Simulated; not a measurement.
# WPCl4, r2SCAN0: a self-consistent calculation at fixed positions

Program: an electronic-structure code (development build), plane waves with its own PAW datasets. The cell is a known structure type with other elements put in, then strained and with its atoms displaced. It was generated, and needn't be a real material.

## Input

Lengths are in Å, energies in eV and positions fractional. Keys for the starting density, mixing and convergence are left out.

```yaml
crystal:
  lattice:
    - [0.038161, -0.044177, 4.20779]
    - [4.494624, -4.462486, 2.191282]
    - [4.50602, 4.512043, -2.11028]
  atoms:
    - { symbol: W, position: [0.071457, 0.004923, 0.015755] }
    - { symbol: P, position: [0.569394, 0.97945, 0.990806] }
    - { symbol: Cl, position: [0.347038, 0.802107, 0.318281] }
    - { symbol: Cl, position: [0.141388, 0.69336, 0.821551] }
    - { symbol: Cl, position: [0.801807, 0.133998, 0.661183] }
    - { symbol: Cl, position: [0.002211, 0.369575, 0.185559] }
kpoints:
  mp_grid: { grid: [3, 2, 2], shift: [0, 0, 0] }
magnetization:
  spin_polarized: false
scf:
  occupations: { method: gaussian, width: 0.0912 }
hamiltonian:
  pseudopotentials: { kind: paw }
  xc: r2scan0
basis:
  ecutwfc: 500
```

## Result

The hybrid ran on the mesh above. Its free energy and density were then corrected to a 5×3×3 mesh, by adding the change that an r2SCAN run showed between the two meshes.

- Free energy: -15485.7204 eV per cell, -2580.9534 eV per atom (its zero depends on the PAW datasets)
- Valence electrons: 47
- k-points at the start of the run: 8
- Spin: not polarised

Electrons near each atom are the smooth valence density's integral over a sphere (radii in Å: W 1.40, P 1.39, Cl 1.28). The spheres may overlap, only waves up to 11 Å⁻¹ are summed, and the values aren't ionic charges.

| Atom | Electrons |
|---|---|
| W 1 | 12.91 |
| P 2 | 5.02 |
| Cl 3 | 6.22 |
| Cl 4 | 6.29 |
| Cl 5 | 6.21 |
| Cl 6 | 6.12 |

Long-wave Fourier components of the smooth valence density, as its integral over the cell times exp(-iG·r), in electrons:

| h k l | d, Å | Re | Im |
|---|---|---|---|
| 0 0 1 | 6.374 | 14.8 | -1.34 |
| 0 1 0 | 6.303 | 15.1 | 2.52 |
| 0 1 1 | 4.500 | 8.04 | 2.95 |
| 0 1 -1 | 4.464 | 8.38 | -1.43 |
| 1 1 0 | 3.838 | 11.8 | -4.61 |
| 1 1 -1 | 3.837 | 13.9 | -7.63 |
| 1 0 -1 | 3.784 | 13.4 | -6.29 |
| 1 0 0 | 3.775 | 12.1 | -5.88 |
| 0 0 2 | 3.187 | 0.42 | -1.63 |
| 0 2 0 | 3.151 | 3.10 | -0.03 |
| 1 2 0 | 2.937 | 7.15 | 0.58 |
| 1 2 -1 | 2.931 | -4.11 | 2.65 |
| 1 1 1 | 2.922 | -6.53 | 1.84 |
| 1 1 -2 | 2.921 | 3.83 | -1.95 |

This state isn't known to be the ground state.
